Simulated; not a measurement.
# Ti4Fe2B4, LDA: a self-consistent calculation at fixed positions

Program: an electronic-structure code (development build), plane waves with its own PAW datasets. The cell is disordered. It was generated, and needn't be a real material.

## Input

Lengths are in Å, energies in eV and positions fractional. Keys for the starting density, mixing and convergence are left out.

```yaml
crystal:
  lattice:
    - [4.910193, -0.265382, 1.008046]
    - [0.263471, 5.422565, 0.192326]
    - [0.776315, -0.209833, 4.535413]
  atoms:
    - { symbol: Ti, position: [0.187947, 0.678752, 0.471468] }
    - { symbol: Ti, position: [0.858322, 0.3419, 0.830617] }
    - { symbol: Ti, position: [0.878831, 0.114994, 0.317935] }
    - { symbol: Ti, position: [0.336727, 0.48961, 0.911995] }
    - { symbol: Fe, position: [0.689628, 0.832188, 0.76235] }
    - { symbol: Fe, position: [0.756968, 0.568776, 0.342736] }
    - { symbol: B, position: [0.404968, 0.134369, 0.670308] }
    - { symbol: B, position: [0.278101, 0.893809, 0.04335] }
    - { symbol: B, position: [0.966623, 0.803977, 0.987869] }
    - { symbol: B, position: [0.297637, 0.064509, 0.359768] }
kpoints:
  mp_grid: { grid: [4, 4, 4], shift: [0.5, 0.0, 0.5] }
magnetization:
  spin_polarized: false
scf:
  occupations: { method: gaussian, width: 0.012 }
  lower_state_search: "off"
hamiltonian:
  pseudopotentials: { kind: paw }
  xc: lda
basis:
  ecutwfc: 420
```

## Result

- Free energy: -19238.1317 eV per cell, -1923.8132 eV per atom (its zero depends on the PAW datasets)
- Energy extrapolated to zero smearing: -19238.1312 eV per cell
- Valence electrons: 92
- k-points at the start of the run: 32
- Spin: not polarised

Electrons near each atom are the smooth valence density's integral over a sphere (radii in Å: Ti 1.40, Fe 1.40, B 1.15). The spheres may overlap, only waves up to 11 Å⁻¹ are summed, and the values aren't ionic charges.

| Atom | Electrons |
|---|---|
| Ti 1 | 11.38 |
| Ti 2 | 11.12 |
| Ti 3 | 11.41 |
| Ti 4 | 11.36 |
| Fe 5 | 16.33 |
| Fe 6 | 16.09 |
| B 7 | 2.83 |
| B 8 | 3.30 |
| B 9 | 3.13 |
| B 10 | 2.97 |

Long-wave Fourier components of the smooth valence density, as its integral over the cell times exp(-iG·r), in electrons:

| h k l | d, Å | Re | Im |
|---|---|---|---|
| 0 1 0 | 5.432 | -11.9 | 12.8 |
| 1 0 0 | 4.673 | 6.50 | 18.6 |
| 0 0 1 | 4.288 | -5.21 | 4.86 |
| 1 0 1 | 3.961 | -5.28 | -13.7 |
| 1 1 0 | 3.548 | 0.25 | -4.18 |
| 1 -1 0 | 3.538 | 1.13 | 8.41 |
| 0 1 -1 | 3.371 | 1.87 | -8.78 |
| 0 1 1 | 3.361 | -4.15 | -5.11 |
| 1 -1 1 | 3.201 | -10.4 | 8.57 |
| 1 1 1 | 3.200 | -7.91 | -8.71 |
| 0 2 0 | 2.716 | 2.10 | -3.86 |
| 1 0 -1 | 2.706 | -4.33 | 4.67 |
| 2 0 1 | 2.464 | 10.5 | 8.35 |
| 1 1 -1 | 2.426 | 6.58 | 12.3 |

This state isn't known to be the ground state.
